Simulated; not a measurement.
# Fe2O4, PBE: a self-consistent calculation at fixed positions

Program: an electronic-structure code (development build), plane waves with its own PAW datasets. The cell is a known structure type with other elements put in, at an estimated volume. It was generated, and needn't be a real material.

## Input

Lengths are in Å, energies in eV and positions fractional. Keys for the starting density, mixing and convergence are left out.

```yaml
crystal:
  lattice:
    - [4.58072486, 0.0, 0.0]
    - [0.0, 4.58072486, 0.0]
    - [0.0, 0.0, 3.01114716]
  symmetry: { detect: false, time_reversal: true }
  atoms:
    - { symbol: Fe, position: [0.0, 0.0, 0.0], spin: 4.0 }
    - { symbol: Fe, position: [0.5, 0.5, 0.5], spin: 4.0 }
    - { symbol: O, position: [0.304, 0.304, 0.0] }
    - { symbol: O, position: [0.696, 0.696, 0.0] }
    - { symbol: O, position: [0.804, 0.196, 0.5] }
    - { symbol: O, position: [0.196, 0.804, 0.5] }
kpoints:
  mp_grid: { grid: [4, 4, 6], shift: [0.5, 0.5, 0.5] }
magnetization:
  spin_polarized: true
scf:
  occupations: { method: fermi_dirac, width: 0.0521 }
hamiltonian:
  pseudopotentials: { kind: paw }
  xc: pbe
basis:
  ecutwfc: 420
```

## Result

- Free energy: -11227.3122 eV per cell, -1871.2187 eV per atom (its zero depends on the PAW datasets)
- Energy extrapolated to zero smearing: -11227.2863 eV per cell
- Valence electrons: 56
- k-points at the start of the run: 48
- Spin: collinear
- Total spin moment of the cell: about 0.0 μB

Electrons near each atom are the smooth valence density's integral over a sphere (radii in Å: Fe 1.40, O 0.95). The spheres may overlap, only waves up to 11 Å⁻¹ are summed, and the values aren't ionic charges. The spin moments are the program's own, from other spheres that don't overlap.

| Atom | Electrons | Spin moment, μB |
|---|---|---|
| Fe 1 | 16.21 | 2.07 |
| Fe 2 | 16.21 | -2.05 |
| O 3 | 5.57 | -0.05 |
| O 4 | 5.57 | -0.05 |
| O 5 | 5.57 | 0.05 |
| O 6 | 5.57 | 0.05 |

Long-wave Fourier components of the smooth valence density, as its integral over the cell times exp(-iG·r), in electrons:

| h k l | d, Å | Re | Im |
|---|---|---|---|
| 1 1 0 | 3.239 | 25.2 | 0.00 |
| 1 -1 0 | 3.239 | 25.2 | 0.00 |
| 0 1 1 | 2.516 | 14.9 | 0.00 |
| 0 1 -1 | 2.516 | 14.9 | 0.00 |
| 1 0 1 | 2.516 | 14.9 | 0.00 |
| 1 0 -1 | 2.516 | 14.9 | 0.00 |
| 0 2 0 | 2.290 | 7.96 | 0.00 |
| 2 0 0 | 2.290 | 7.96 | 0.00 |
| 1 1 1 | 2.205 | -12.0 | 0.00 |
| 1 1 -1 | 2.205 | -12.0 | 0.00 |
| 1 -1 1 | 2.205 | 12.0 | 0.00 |
| 1 -1 -1 | 2.205 | 12.0 | 0.00 |
| 1 2 0 | 2.049 | 7.31 | 0.00 |
| 1 -2 0 | 2.049 | -7.31 | 0.00 |

This state isn't known to be the ground state.
